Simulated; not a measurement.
# NbZnVTe4, r2SCAN: a self-consistent calculation at fixed positions

Program: an electronic-structure code (development build), plane waves with its own PAW datasets. The cell is a crystal's, with a point defect. It was generated, and needn't be a real material.

## Input

Lengths are in Å, energies in eV and positions fractional. Keys for the starting density, mixing and convergence are left out.

```yaml
crystal:
  lattice:
    - [-0.074858, 5.904639, 0.043214]
    - [5.898953, -0.074858, -0.013218]
    - [2.925509, 2.870881, -5.885333]
  atoms:
    - { symbol: Nb, position: [0.503019, 0.52651, 0.002298] }
    - { symbol: Zn, position: [0.017335, 0.002088, 0.976446] }
    - { symbol: V, position: [0.758937, 0.24216, 0.46578] }
    - { symbol: Te, position: [0.38106, 0.40839, 0.751698] }
    - { symbol: Te, position: [0.605987, 0.122963, 0.241589] }
    - { symbol: Te, position: [0.889793, 0.907064, 0.724634] }
    - { symbol: Te, position: [0.148332, 0.645282, 0.212617] }
kpoints:
  mp_grid: { grid: [4, 4, 3], shift: [0.0, 0.0, 0.5] }
magnetization:
  spin_polarized: false
scf:
  occupations: { method: fermi_dirac, width: 0.0899 }
  lower_state_search: "off"
hamiltonian:
  pseudopotentials: { kind: paw }
  xc: r2scan
basis:
  ecutwfc: 500
```

## Result

- Free energy: -38784.2191 eV per cell, -5540.6027 eV per atom (its zero depends on the PAW datasets)
- Energy extrapolated to zero smearing: -38784.0935 eV per cell
- Valence electrons: 102
- k-points at the start of the run: 26
- Spin: not polarised

Electrons near each atom are the smooth valence density's integral over a sphere (radii in Å: Nb 1.40, Zn 1.40, V 1.40, Te 1.40). The spheres may overlap, only waves up to 11 Å⁻¹ are summed, and the values aren't ionic charges.

| Atom | Electrons |
|---|---|
| Nb 1 | 11.72 |
| Zn 2 | 11.43 |
| V 3 | 12.12 |
| Te 4 | 14.28 |
| Te 5 | 14.35 |
| Te 6 | 14.38 |
| Te 7 | 14.45 |

Long-wave Fourier components of the smooth valence density, as its integral over the cell times exp(-iG·r), in electrons:

| h k l | d, Å | Re | Im |
|---|---|---|---|
| 0 0 1 | 5.900 | 12.1 | -0.74 |
| 1 0 0 | 5.310 | -1.31 | 7.01 |
| 0 1 1 | 5.284 | -4.91 | 12.7 |
| 0 1 0 | 5.266 | 2.17 | -8.08 |
| 1 0 1 | 5.248 | -0.01 | -10.5 |
| 1 -1 0 | 4.226 | 8.48 | 3.79 |
| 1 1 1 | 4.120 | 8.95 | 2.74 |
| 1 -1 -1 | 3.458 | 24.4 | -45.4 |
| 1 -1 1 | 3.414 | 17.2 | 43.3 |
| 1 1 0 | 3.390 | 32.4 | 37.8 |
| 1 1 2 | 3.366 | 26.3 | -36.8 |
| 1 0 -1 | 3.296 | -0.48 | -15.8 |
| 0 1 2 | 3.279 | 8.77 | -4.56 |
| 0 1 -1 | 3.266 | -0.39 | 10.2 |

This state isn't known to be the ground state.
